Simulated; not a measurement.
# Ag2In, r2SCANh: a self-consistent calculation at fixed positions

Program: an electronic-structure code (development build), plane waves with its own PAW datasets. The cell is a crystal's, with a point defect. It was generated, and needn't be a real material.

## Input

Lengths are in Å, energies in eV and positions fractional. Keys for the starting density, mixing and convergence are left out.

```yaml
crystal:
  lattice:
    - [0.00416, 3.368566, 3.360773]
    - [3.360892, -0.014806, 3.379739]
    - [3.349716, 3.376356, -0.00363]
  atoms:
    - { symbol: Ag, position: [0.204089, 0.265524, 0.190779] }
    - { symbol: Ag, position: [0.748113, 0.766782, 0.711656] }
    - { symbol: In, position: [0.990033, 0.999459, 0.952626] }
kpoints:
  mp_grid: { grid: [3, 3, 3], shift: [0, 0, 0] }
magnetization:
  spin_polarized: false
scf:
  occupations: { method: fermi_dirac }
hamiltonian:
  pseudopotentials: { kind: paw }
  xc: r2scanh
basis:
  ecutwfc: 500
```

## Result

The hybrid ran on the mesh above. Its free energy and density were then corrected to a 5×5×5 mesh, by adding the change that an r2SCAN run showed between the two meshes.

- Free energy: -20818.4443 eV per cell, -6939.4814 eV per atom (its zero depends on the PAW datasets)
- Valence electrons: 51
- k-points at the start of the run: 14
- Spin: not polarised

Electrons near each atom are the smooth valence density's integral over a sphere (radii in Å: Ag 1.40, In 1.40). The spheres may overlap, only waves up to 11 Å⁻¹ are summed, and the values aren't ionic charges.

| Atom | Electrons |
|---|---|
| Ag 1 | 17.97 |
| Ag 2 | 17.97 |
| In 3 | 11.43 |

Long-wave Fourier components of the smooth valence density, as the integral over the cell of the density times exp(-iG·r), in electrons:

| h k l | d, Å | Re | Im |
|---|---|---|---|
| 0 1 0 | 3.907 | 9.22 | 0.02 |
| 0 0 1 | 3.889 | 10.5 | 3.25 |
| 1 1 1 | 3.884 | 2.75 | 1.10 |
| 1 0 0 | 3.877 | 13.1 | 1.17 |
| 1 0 1 | 3.380 | -16.2 | -8.87 |
| 1 1 0 | 3.372 | -18.7 | -0.76 |
| 0 1 1 | 3.353 | -18.7 | -3.07 |
| 0 1 -1 | 2.395 | 24.8 | -9.98 |
| 1 2 1 | 2.383 | 25.1 | 7.21 |
| 1 -1 0 | 2.383 | 25.8 | 5.46 |
| 2 1 1 | 2.379 | 22.4 | 11.9 |
| 1 1 2 | 2.378 | 20.4 | 15.9 |
| 1 0 -1 | 2.372 | 26.1 | -4.59 |
| 1 -1 1 | 2.042 | 7.48 | 3.51 |

This state isn't known to be the ground state.
